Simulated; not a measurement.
# Er2Ir4, PBE +U with spin-orbit coupling: a self-consistent calculation at fixed positions

Program: an electronic-structure code (development build), plane waves with its own PAW datasets. The cell matches entry 1524078 of the Crystallography Open Database, at 1.020 times its volume per atom.

## Input

Lengths are in Å, energies in eV and positions fractional. Keys for the starting density, mixing and convergence are left out.

```yaml
crystal:
  lattice:
    - [0.0, 3.769333, 3.769333]
    - [3.769333, 0.0, 3.769333]
    - [3.769333, 3.769333, 0.0]
  atoms:
    - { symbol: Er, position: [0.0, 0.0, 0.0] }
    - { symbol: Er, position: [0.25, 0.25, 0.25] }
    - { symbol: Ir, position: [0.625, 0.625, 0.625] }
    - { symbol: Ir, position: [0.125, 0.625, 0.625] }
    - { symbol: Ir, position: [0.625, 0.625, 0.125] }
    - { symbol: Ir, position: [0.625, 0.125, 0.625] }
kpoints:
  mp_grid: { grid: [4, 4, 4], shift: [0.0, 0.0, 0.0] }
magnetization:
  noncollinear: true
  spin_orbit: true
scf:
  occupations: { method: gaussian, width: 0.0202 }
hamiltonian:
  pseudopotentials: { kind: paw_fr }
  xc: pbe
  hubbard:
    projectors: all-electron-ortho-atomic
    sites: [{ species: Ir, l: d, u: 6.83, j: 0.8 }]
basis:
  ecutwfc: 420
```

## Result

- Free energy: -72054.9500 eV per cell, -12009.1583 eV per atom (its zero depends on the PAW datasets)
- Energy extrapolated to zero smearing: -72054.9396 eV per cell
- Valence electrons: 112
- k-points at the start of the run: 8
- Spin: spinor wavefunctions, with every site's spin moment under 0.01 μB

Electrons near each atom are the smooth valence density's integral over a sphere (radii in Å: Er 1.40, Ir 1.40). The spheres may overlap, only waves up to 11 Å⁻¹ are summed, and the values aren't ionic charges.

| Atom | Electrons |
|---|---|
| Er 1 | 19.99 |
| Er 2 | 19.99 |
| Ir 3 | 16.23 |
| Ir 4 | 16.23 |
| Ir 5 | 16.23 |
| Ir 6 | 16.23 |

Eigenvalues of the Hubbard occupation matrices (spin and orbital together):

- Ir 3 5d: 0.67 0.67 0.74 0.74 0.84 0.84 0.89 0.89 0.92 0.92
- Ir 4 5d: 0.67 0.67 0.74 0.74 0.84 0.84 0.89 0.89 0.92 0.92
- Ir 5 5d: 0.67 0.67 0.74 0.74 0.84 0.84 0.89 0.89 0.92 0.92
- Ir 6 5d: 0.67 0.67 0.74 0.74 0.84 0.84 0.89 0.89 0.92 0.92

Long-wave Fourier components of the smooth valence density, as its integral over the cell times exp(-iG·r), in electrons:

| h k l | d, Å | Re | Im |
|---|---|---|---|
| 0 0 1 | 4.353 | -0.99 | 0.99 |
| 0 1 0 | 4.353 | -0.99 | 0.99 |
| 1 0 0 | 4.353 | -0.99 | 0.99 |
| 1 1 1 | 4.353 | -0.99 | -0.99 |
| 0 1 -1 | 2.665 | 26.5 | 0.00 |
| 1 0 -1 | 2.665 | 26.5 | 0.00 |
| 1 1 2 | 2.665 | 26.5 | 0.00 |
| 1 2 1 | 2.665 | 26.5 | 0.00 |
| 1 -1 0 | 2.665 | 26.5 | 0.00 |
| 2 1 1 | 2.665 | 26.5 | 0.00 |
| 0 1 2 | 2.273 | 21.8 | 21.8 |
| 0 2 1 | 2.273 | 21.8 | 21.8 |
| 1 0 2 | 2.273 | 21.8 | 21.8 |
| 1 -1 1 | 2.273 | 21.8 | -21.8 |

This state isn't known to be the ground state. An open f shell has many self-consistent states, and a run often ends in a higher one.
